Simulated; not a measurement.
# PrSi2, PBE: a self-consistent calculation at fixed positions

Program: an electronic-structure code (development build), plane waves with its own PAW datasets. The cell is a known structure type with other elements put in, at an estimated volume. It was generated, and needn't be a real material.

## Input

Lengths are in Å, energies in eV and positions fractional. Keys for the starting density, mixing and convergence are left out.

```yaml
crystal:
  lattice:
    - [4.20738692, 0.0, 0.0]
    - [-2.10369346, 3.64370762, 0.0]
    - [0.0, 0.0, 4.3205484]
  atoms:
    - { symbol: Pr, position: [0.0, 0.0, 0.0], spin: 2, spin_axis: [1.0, 0.0, 0.0] }
    - { symbol: Si, position: [0.6667, 0.3333, 0.5] }
    - { symbol: Si, position: [0.3334, 0.6667, 0.5] }
kpoints:
  mp_grid: { grid: [5, 5, 4], shift: [0.0, 0.0, 0.5] }
magnetization:
  noncollinear: true
  spin_orbit: false
  spin_spiral: { q: [0.0, 0.0, 0.5] }
scf:
  occupations: { method: gaussian, width: 0.0556 }
hamiltonian:
  pseudopotentials: { kind: paw }
  xc: pbe
basis:
  ecutwfc: 420
```

## Result

- Free energy: -8207.9436 eV per cell, -2735.9812 eV per atom (its zero depends on the PAW datasets)
- Energy extrapolated to zero smearing: -8207.9369 eV per cell
- Valence electrons: 21
- k-points at the start of the run: 30
- Spin: spinor wavefunctions

Electrons near each atom are the smooth valence density's integral over a sphere (radii in Å: Pr 1.40, Si 1.40). The spheres may overlap, only waves up to 11 Å⁻¹ are summed, and the values aren't ionic charges. The spin moments are the program's own, under a smooth weight round each atom that overlaps its neighbours', so an atom can show some of a neighbour's spin and they needn't add up to the total. Each is in the spiral's frame at its atom.

| Atom | Electrons | Spin moment (x, y, z), μB |
|---|---|---|
| Pr 1 | 10.43 | 1.94, 0.00, 0.00 |
| Si 2 | 3.41 | 0.00, 0.00, 0.00 |
| Si 3 | 3.41 | 0.00, 0.00, 0.00 |

Long-wave Fourier components of the smooth valence density, as the integral over the cell of the density times exp(-iG·r), in electrons:

| h k l | d, Å | Re | Im |
|---|---|---|---|
| 0 0 1 | 4.321 | 4.03 | 0.00 |
| 0 1 0 | 3.644 | 5.41 | 0.00 |
| 1 0 0 | 3.644 | 5.41 | 0.00 |
| 1 -1 0 | 3.644 | 5.41 | 0.00 |
| 0 1 1 | 2.785 | 5.82 | 0.00 |
| 0 1 -1 | 2.785 | 5.82 | 0.00 |
| 1 0 1 | 2.785 | 5.82 | 0.00 |
| 1 0 -1 | 2.785 | 5.82 | 0.00 |
| 1 -1 1 | 2.785 | 5.82 | 0.00 |
| 1 -1 -1 | 2.785 | 5.82 | 0.00 |
| 0 0 2 | 2.160 | 3.25 | 0.00 |
| 1 1 0 | 2.104 | 3.07 | 0.00 |
| 1 -2 0 | 2.104 | 3.07 | 0.00 |
| 2 -1 0 | 2.104 | 3.07 | 0.00 |

This state isn't known to be the ground state. An open f shell has many self-consistent states, and a run often ends in a higher one.
